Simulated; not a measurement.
# Hg4Ir, a composed functional: a self-consistent calculation at fixed positions

Program: an electronic-structure code (development build), plane waves with its own PAW datasets. The cell is a known structure type with other elements put in, then strained and with its atoms displaced. It was generated, and needn't be a real material.

## Input

Lengths are in Å, energies in eV and positions fractional. Keys for the starting density, mixing and convergence are left out.

```yaml
crystal:
  lattice:
    - [-3.005057, 2.981009, 3.007421]
    - [3.08328, -3.060158, 3.164793]
    - [3.138129, 3.19323, -3.08657]
  atoms:
    - { symbol: Hg, position: [0.488542, 0.488579, 0.468479] }
    - { symbol: Hg, position: [0.554142, 0.055052, 0.977832] }
    - { symbol: Hg, position: [0.051436, 0.048566, 0.53584] }
    - { symbol: Hg, position: [0.999222, 0.475887, 0.993509] }
    - { symbol: Ir, position: [0.976238, 0.943841, 0.980807] }
kpoints:
  mp_grid: { grid: [4, 4, 4], shift: [0.0, 0.0, 0.0] }
magnetization:
  spin_polarized: false
scf:
  occupations: { method: fermi_dirac, width: 0.088 }
  lower_state_search: "off"
hamiltonian:
  pseudopotentials: { kind: paw }
  xc: { exchange: r2scan, correlation: pbesol }
basis:
  ecutwfc: 500
```

## Result

- Free energy: -67329.0805 eV per cell, -13465.8161 eV per atom (its zero depends on the PAW datasets)
- Energy extrapolated to zero smearing: -67329.0587 eV per cell
- Valence electrons: 97
- k-points at the start of the run: 36
- Spin: not polarised

Electrons near each atom are the smooth valence density's integral over a sphere (radii in Å: Hg 1.40, Ir 1.40). The spheres may overlap, only waves up to 11 Å⁻¹ are summed, and the values aren't ionic charges.

| Atom | Electrons |
|---|---|
| Hg 1 | 18.65 |
| Hg 2 | 18.80 |
| Hg 3 | 18.64 |
| Hg 4 | 18.75 |
| Ir 5 | 16.14 |

Long-wave Fourier components of the smooth valence density, as its integral over the cell times exp(-iG·r), in electrons:

| h k l | d, Å | Re | Im |
|---|---|---|---|
| 0 0 1 | 4.476 | 13.8 | 4.89 |
| 0 1 0 | 4.437 | 11.0 | -9.07 |
| 0 1 -1 | 4.421 | 11.1 | -6.80 |
| 1 0 -1 | 4.322 | 14.8 | 6.61 |
| 1 0 0 | 4.305 | 13.1 | 1.15 |
| 1 -1 0 | 4.286 | 13.0 | -0.73 |
| 1 -1 -1 | 3.108 | -40.8 | 0.70 |
| 1 1 -1 | 3.085 | -36.4 | 17.5 |
| 1 -1 1 | 3.084 | -40.1 | -0.78 |
| 0 1 1 | 2.580 | 8.50 | 7.90 |
| 0 1 -2 | 2.571 | 6.68 | -1.17 |
| 1 0 -2 | 2.557 | 10.7 | 9.49 |
| 0 2 -1 | 2.548 | 3.75 | 4.03 |
| 1 0 1 | 2.547 | 9.31 | 13.3 |

This state isn't known to be the ground state.
